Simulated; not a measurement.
# OsTi, PBE with spin-orbit coupling: a self-consistent calculation at fixed positions

Program: an electronic-structure code (development build), plane waves with its own PAW datasets. The cell is a known structure type with other elements put in, at an estimated volume. It was generated, and needn't be a real material.

## Input

Lengths are in Å, energies in eV and positions fractional. Keys for the starting density, mixing and convergence are left out.

```yaml
crystal:
  lattice:
    - [3.016722, 0.0, 0.0]
    - [0.0, 3.016722, 0.0]
    - [0.0, 0.0, 3.382201]
  atoms:
    - { symbol: Os, position: [0.0, 0.0, 0.0] }
    - { symbol: Ti, position: [0.5, 0.5, 0.5] }
kpoints:
  mp_grid: { grid: [6, 6, 5], shift: [0.0, 0.0, 0.0] }
magnetization:
  noncollinear: true
  spin_orbit: true
scf:
  occupations: { method: fermi_dirac }
hamiltonian:
  pseudopotentials: { kind: paw_fr }
  xc: pbe
basis:
  ecutwfc: 420
```

## Result

- Free energy: -13914.7616 eV per cell, -6957.3808 eV per atom (its zero depends on the PAW datasets)
- Energy extrapolated to zero smearing: -13914.7472 eV per cell
- Valence electrons: 28
- k-points at the start of the run: 30
- Spin: spinor wavefunctions, with every site's spin moment under 0.01 μB

Electrons near each atom are the smooth valence density's integral over a sphere (radii in Å: Os 1.40, Ti 1.40). The spheres may overlap, only waves up to 11 Å⁻¹ are summed, and the values aren't ionic charges.

| Atom | Electrons |
|---|---|
| Os 1 | 14.87 |
| Ti 2 | 11.18 |

Long-wave Fourier components of the smooth valence density, as the integral over the cell of the density times exp(-iG·r), in electrons:

| h k l | d, Å | Re | Im |
|---|---|---|---|
| 0 0 1 | 3.382 | 2.21 | 0.00 |
| 0 1 0 | 3.017 | 1.79 | 0.00 |
| 1 0 0 | 3.017 | 1.79 | 0.00 |
| 0 1 1 | 2.251 | 11.7 | 0.00 |
| 0 1 -1 | 2.251 | 11.7 | 0.00 |
| 1 0 1 | 2.251 | 11.7 | 0.00 |
| 1 0 -1 | 2.251 | 11.7 | 0.00 |
| 1 1 0 | 2.133 | 10.8 | 0.00 |
| 1 -1 0 | 2.133 | 10.8 | 0.00 |
| 1 1 1 | 1.804 | -0.06 | 0.00 |
| 1 1 -1 | 1.804 | -0.06 | 0.00 |
| 1 -1 1 | 1.804 | -0.06 | 0.00 |
| 1 -1 -1 | 1.804 | -0.06 | 0.00 |
| 0 0 2 | 1.691 | 7.20 | 0.00 |

This state isn't known to be the ground state.
